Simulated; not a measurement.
# MgDy, r2SCAN0: a self-consistent calculation at fixed positions

Program: an electronic-structure code (development build), plane waves with its own PAW datasets. The cell is a known structure type with other elements put in, at an estimated volume. It was generated, and needn't be a real material.

## Input

Lengths are in Å, energies in eV and positions fractional. Keys for the starting density, mixing and convergence are left out.

```yaml
crystal:
  lattice:
    - [3.82450701, 0.0, 0.0]
    - [0.0, 3.82450701, 0.0]
    - [0.0, 0.0, 3.82450701]
  atoms:
    - { symbol: Mg, position: [0.5, 0.5, 0.5] }
    - { symbol: Dy, position: [0.0, 0.0, 0.0], spin: 5.0 }
kpoints:
  mp_grid: { grid: [5, 5, 5], shift: [0, 0, 0] }
magnetization:
  spin_polarized: true
scf:
  occupations: { method: gaussian, width: 0.0383 }
hamiltonian:
  pseudopotentials: { kind: paw }
  xc: r2scan0
basis:
  ecutwfc: 500
```

## Result

- Free energy: -12541.3332 eV per cell, -6270.6666 eV per atom (its zero depends on the PAW datasets)
- Energy extrapolated to zero smearing: -12541.3331 eV per cell
- Valence electrons: 30
- k-points at the start of the run: 10
- Spin: collinear
- Total spin moment of the cell: about 5.9 μB

Electrons near each atom are the smooth valence density's integral over a sphere (radii in Å: Mg 1.40, Dy 1.40). The spheres may overlap, only waves up to 11 Å⁻¹ are summed, and the values aren't ionic charges. The spin moments are the program's own, from other spheres that don't overlap.

| Atom | Electrons | Spin moment, μB |
|---|---|---|
| Mg 1 | 8.92 | 0.04 |
| Dy 2 | 17.61 | 5.41 |

Long-wave Fourier components of the smooth valence density, as its integral over the cell times exp(-iG·r), in electrons:

| h k l | d, Å | Re | Im |
|---|---|---|---|
| 0 0 1 | 3.825 | 6.59 | 0.00 |
| 0 1 0 | 3.825 | 6.58 | 0.00 |
| 1 0 0 | 3.825 | 6.58 | 0.00 |
| 0 1 1 | 2.704 | 18.2 | 0.00 |
| 0 1 -1 | 2.704 | 18.2 | 0.00 |
| 1 0 1 | 2.704 | 18.2 | 0.00 |
| 1 0 -1 | 2.704 | 18.2 | 0.00 |
| 1 1 0 | 2.704 | 18.2 | 0.00 |
| 1 -1 0 | 2.704 | 18.2 | 0.00 |
| 1 1 1 | 2.208 | 3.56 | 0.00 |
| 1 1 -1 | 2.208 | 3.53 | 0.00 |
| 1 -1 1 | 2.208 | 3.53 | 0.00 |
| 1 -1 -1 | 2.208 | 3.54 | 0.00 |
| 0 0 2 | 1.912 | 13.8 | 0.00 |

This state isn't known to be the ground state. A hybrid can settle in a wrong state on a partly filled d or f shell, so these values are doubtful.
